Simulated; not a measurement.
# Sr2Mo2O8, r2SCAN: a self-consistent calculation at fixed positions

Program: an electronic-structure code (development build), plane waves with its own PAW datasets. The cell is a known structure type with other elements put in, at an estimated volume. It was generated, and needn't be a real material.

## Input

Lengths are in Å, energies in eV and positions fractional. Keys for the starting density, mixing and convergence are left out.

```yaml
crystal:
  lattice:
    - [0.0, 5.508468, 0.0]
    - [5.508468, 0.0, 0.0]
    - [2.754234, 2.754234, -6.326913]
  atoms:
    - { symbol: Sr, position: [0.875, 0.625, 0.75] }
    - { symbol: Sr, position: [0.125, 0.375, 0.25] }
    - { symbol: Mo, position: [0.375, 0.125, 0.75] }
    - { symbol: Mo, position: [0.625, 0.875, 0.25] }
    - { symbol: O, position: [0.18532, 0.27827, 0.90008] }
    - { symbol: O, position: [0.77827, 0.9146, 0.40008] }
    - { symbol: O, position: [0.4146, 0.82165, 0.90008] }
    - { symbol: O, position: [0.32165, 0.68532, 0.40008] }
    - { symbol: O, position: [0.81468, 0.72173, 0.09992] }
    - { symbol: O, position: [0.22173, 0.0854, 0.59992] }
    - { symbol: O, position: [0.5854, 0.17835, 0.09992] }
    - { symbol: O, position: [0.67835, 0.31468, 0.59992] }
kpoints:
  mp_grid: { grid: [4, 4, 3], shift: [0.5, 0.5, 0.5] }
magnetization:
  spin_polarized: false
scf:
  occupations: { method: fermi_dirac }
  lower_state_search: "off"
hamiltonian:
  pseudopotentials: { kind: paw }
  xc: r2scan
basis:
  ecutwfc: 500
```

## Result

- Free energy: -21604.8303 eV per cell, -1800.4025 eV per atom (its zero depends on the PAW datasets)
- Energy extrapolated to zero smearing: -21604.8303 eV per cell
- Valence electrons: 96
- k-points at the start of the run: 24
- Spin: not polarised

Electrons near each atom are the smooth valence density's integral over a sphere (radii in Å: Sr 1.40, Mo 1.40, O 0.95). The spheres may overlap, only waves up to 11 Å⁻¹ are summed, and the values aren't ionic charges.

| Atom | Electrons |
|---|---|
| Sr 1 | 7.91 |
| Sr 2 | 7.91 |
| Mo 3 | 15.35 |
| Mo 4 | 15.35 |
| O 5 | 5.86 |
| O 6 | 5.86 |
| O 7 | 5.86 |
| O 8 | 5.86 |
| O 9 | 5.86 |
| O 10 | 5.86 |
| O 11 | 5.86 |
| O 12 | 5.86 |

Long-wave Fourier components of the smooth valence density, as its integral over the cell times exp(-iG·r), in electrons:

| h k l | d, Å | Re | Im |
|---|---|---|---|
| 0 1 0 | 5.051 | 13.2 | 0.00 |
| 0 1 1 | 5.051 | 13.2 | 0.00 |
| 1 0 0 | 5.051 | -13.2 | 0.00 |
| 1 0 1 | 5.051 | 13.2 | 0.00 |
| 0 1 -1 | 3.349 | -14.6 | 0.00 |
| 1 0 -1 | 3.349 | -14.6 | 0.00 |
| 0 1 2 | 3.349 | -14.6 | 0.00 |
| 1 0 2 | 3.349 | 14.6 | 0.00 |
| 1 1 0 | 3.317 | -29.0 | 0.00 |
| 1 1 2 | 3.317 | 29.0 | 0.00 |
| 1 -1 1 | 3.317 | 29.0 | 0.00 |
| 1 -1 -1 | 3.317 | -29.0 | 0.00 |
| 0 0 2 | 3.163 | -14.0 | 0.00 |
| 0 2 1 | 2.754 | 7.89 | 0.00 |

This state isn't known to be the ground state.
